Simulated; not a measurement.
# F8Tl2Na2, PBE: a self-consistent calculation at fixed positions

Program: an electronic-structure code (development build), plane waves with its own PAW datasets. The cell is a known structure type with other elements put in, at an estimated volume. It was generated, and needn't be a real material.

## Input

Lengths are in Å, energies in eV and positions fractional. Keys for the starting density, mixing and convergence are left out.

```yaml
crystal:
  lattice:
    - [0.0, 5.801323, 0.0]
    - [5.801323, 0.0, 0.0]
    - [2.900661, 2.900661, -5.529059]
  atoms:
    - { symbol: F, position: [0.798, 0.298, 0.746] }
    - { symbol: F, position: [0.298, 0.456, 0.746] }
    - { symbol: F, position: [0.456, 0.956, 0.746] }
    - { symbol: F, position: [0.956, 0.798, 0.746] }
    - { symbol: F, position: [0.702, 0.544, 0.254] }
    - { symbol: F, position: [0.202, 0.702, 0.254] }
    - { symbol: F, position: [0.044, 0.202, 0.254] }
    - { symbol: F, position: [0.544, 0.044, 0.254] }
    - { symbol: Tl, position: [0.5, 0.0, 0.0] }
    - { symbol: Tl, position: [0.0, 0.5, 0.0] }
    - { symbol: Na, position: [0.25, 0.25, 0.5] }
    - { symbol: Na, position: [0.75, 0.75, 0.5] }
kpoints:
  mp_grid: { grid: [4, 4, 3], shift: [0.0, 0.0, 0.5] }
magnetization:
  spin_polarized: false
scf:
  occupations: { method: cold, width: 0.0425 }
  lower_state_search: "off"
hamiltonian:
  pseudopotentials: { kind: paw }
  xc: pbe
basis:
  ecutwfc: 420
```

## Result

- Free energy: -32329.3181 eV per cell, -2694.1098 eV per atom (its zero depends on the PAW datasets)
- Energy extrapolated to zero smearing: -32329.3181 eV per cell
- Valence electrons: 100
- k-points at the start of the run: 17
- Spin: not polarised

Electrons near each atom are the smooth valence density's integral over a sphere (radii in Å: F 0.96, Tl 1.40, Na 1.40). The spheres may overlap, only waves up to 11 Å⁻¹ are summed, and the values aren't ionic charges.

| Atom | Electrons |
|---|---|
| F 1 | 6.71 |
| F 2 | 6.71 |
| F 3 | 6.71 |
| F 4 | 6.71 |
| F 5 | 6.71 |
| F 6 | 6.71 |
| F 7 | 6.71 |
| F 8 | 6.71 |
| Tl 9 | 11.68 |
| Tl 10 | 11.68 |
| Na 11 | 8.18 |
| Na 12 | 8.18 |

Long-wave Fourier components of the smooth valence density, as its integral over the cell times exp(-iG·r), in electrons:

| h k l | d, Å | Re | Im |
|---|---|---|---|
| 0 0 1 | 5.529 | 3.16 | 0.00 |
| 1 -1 0 | 4.102 | -14.2 | 0.00 |
| 1 1 1 | 4.102 | -14.2 | 0.00 |
| 1 -1 1 | 3.294 | -28.5 | 0.00 |
| 1 -1 -1 | 3.294 | -28.5 | 0.00 |
| 1 1 0 | 3.294 | -28.5 | 0.00 |
| 1 1 2 | 3.294 | -28.5 | 0.00 |
| 0 2 1 | 2.901 | 2.81 | 0.00 |
| 2 0 1 | 2.901 | 2.81 | 0.00 |
| 0 0 2 | 2.764 | -16.5 | 0.00 |
| 0 2 0 | 2.569 | -0.44 | 0.00 |
| 0 2 2 | 2.569 | -0.44 | 0.00 |
| 2 0 0 | 2.569 | -0.44 | 0.00 |
| 2 0 2 | 2.569 | -0.44 | 0.00 |

This state isn't known to be the ground state.
